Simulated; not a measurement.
# CrAl11N12, PBE +U: a self-consistent calculation at fixed positions

Program: an electronic-structure code (development build), plane waves with its own PAW datasets. The cell is a crystal's, with a point defect. It was generated, and needn't be a real material.

## Input

Lengths are in Å, energies in eV and positions fractional. Keys for the starting density, mixing and convergence are left out.

```yaml
crystal:
  lattice:
    - [0.0, 4.39132731, 4.39132731]
    - [4.39132731, 0.0, 4.39132731]
    - [6.58699097, 6.58699097, 0.0]
  atoms:
    - { symbol: Cr, position: [0.0, 0.0, 0.0], spin: 4.0 }
    - { symbol: Al, position: [0.0, 0.0, 0.333333333] }
    - { symbol: Al, position: [0.0, 0.0, 0.666666667] }
    - { symbol: Al, position: [0.0, 0.5, 0.0] }
    - { symbol: Al, position: [0.0, 0.5, 0.333333333] }
    - { symbol: Al, position: [0.0, 0.5, 0.666666667] }
    - { symbol: Al, position: [0.5, 0.0, 0.0] }
    - { symbol: Al, position: [0.5, 0.0, 0.333333333] }
    - { symbol: Al, position: [0.5, 0.0, 0.666666667] }
    - { symbol: Al, position: [0.5, 0.5, 0.0] }
    - { symbol: Al, position: [0.5, 0.5, 0.333333333] }
    - { symbol: Al, position: [0.5, 0.5, 0.666666667] }
    - { symbol: "N", position: [0.129383962, 0.129383962, 0.086255974] }
    - { symbol: "N", position: [0.125, 0.125, 0.416666667] }
    - { symbol: "N", position: [0.129383962, 0.129383962, 0.741232077] }
    - { symbol: "N", position: [0.129383962, 0.611848115, 0.086255974] }
    - { symbol: "N", position: [0.125, 0.625, 0.416666667] }
    - { symbol: "N", position: [0.125, 0.625, 0.75] }
    - { symbol: "N", position: [0.611848115, 0.129383962, 0.086255974] }
    - { symbol: "N", position: [0.625, 0.125, 0.416666667] }
    - { symbol: "N", position: [0.625, 0.125, 0.75] }
    - { symbol: "N", position: [0.625, 0.625, 0.083333333] }
    - { symbol: "N", position: [0.625, 0.625, 0.416666667] }
    - { symbol: "N", position: [0.625, 0.625, 0.75] }
kpoints:
  mp_grid: { grid: [4, 4, 3], shift: [0.0, 0.0, 0.5] }
magnetization:
  spin_polarized: true
scf:
  occupations: { method: fermi_dirac }
hamiltonian:
  pseudopotentials: { kind: paw }
  xc: pbe
  hubbard:
    projectors: all-electron-ortho-atomic
    sites: [{ species: Cr, l: d, u_eff: 2.57 }]
basis:
  ecutwfc: 420
total_charge: -1
```

## Result

- Free energy: -13915.7311 eV per cell, -579.8221 eV per atom (its zero depends on the PAW datasets)
- Energy extrapolated to zero smearing: -13915.7047 eV per cell
- Valence electrons: 108
- k-points at the start of the run: 17
- Spin: collinear
- Total spin moment of the cell: about 4.0 μB

Electrons near each atom are the smooth valence density's integral over a sphere (radii in Å: Cr 1.40, Al 1.40, N 1.02). The spheres may overlap, only waves up to 11 Å⁻¹ are summed, and the values aren't ionic charges. The spin moments are the program's own, from other spheres that don't overlap.

| Atom | Electrons | Spin moment, μB |
|---|---|---|
| Cr 1 | 14.09 | 2.67 |
| Al 2 | 3.46 | 0.00 |
| Al 3 | 3.47 | 0.00 |
| Al 4 | 3.50 | 0.01 |
| Al 5 | 3.45 | 0.00 |
| Al 6 | 3.46 | 0.00 |
| Al 7 | 3.50 | 0.01 |
| Al 8 | 3.45 | 0.00 |
| Al 9 | 3.46 | 0.00 |
| Al 10 | 3.50 | 0.01 |
| Al 11 | 3.41 | 0.00 |
| Al 12 | 3.41 | 0.00 |
| N 13 | 5.17 | -0.02 |
| N 14 | 5.18 | 0.01 |
| N 15 | 5.18 | -0.01 |
| N 16 | 5.18 | -0.01 |
| N 17 | 5.17 | 0.01 |
| N 18 | 5.17 | 0.00 |
| N 19 | 5.18 | -0.01 |
| N 20 | 5.17 | 0.01 |
| N 21 | 5.17 | 0.00 |
| N 22 | 5.17 | 0.01 |
| N 23 | 5.17 | 0.00 |
| N 24 | 5.17 | 0.00 |

Eigenvalues of the Hubbard occupation matrices (spin up; spin down):

- Cr 1 3d: 0.36 0.85 0.87 0.99 0.99; 0.07 0.07 0.15 0.16 0.18

Long-wave Fourier components of the smooth valence density, as its integral over the cell times exp(-iG·r), in electrons:

| h k l | d, Å | Re | Im |
|---|---|---|---|
| 0 0 1 | 7.606 | 10.4 | -0.28 |
| 1 1 1 | 5.378 | 9.83 | 0.36 |
| 0 1 1 | 5.071 | 9.48 | -0.13 |
| 1 0 1 | 5.071 | 9.48 | -0.13 |
| 0 1 0 | 5.071 | 9.78 | -0.63 |
| 1 0 0 | 5.071 | 9.78 | -0.63 |
| 1 1 2 | 4.391 | 9.57 | 0.52 |
| 1 1 0 | 4.391 | 9.00 | -0.04 |
| 0 0 2 | 3.803 | 9.31 | -0.81 |
| 0 1 2 | 3.689 | 8.61 | -0.11 |
| 1 0 2 | 3.689 | 8.61 | -0.11 |
| 0 1 -1 | 3.689 | 9.21 | -0.23 |
| 1 0 -1 | 3.689 | 9.21 | -0.23 |
| 1 1 3 | 3.105 | 9.16 | -0.05 |

This state isn't known to be the ground state.
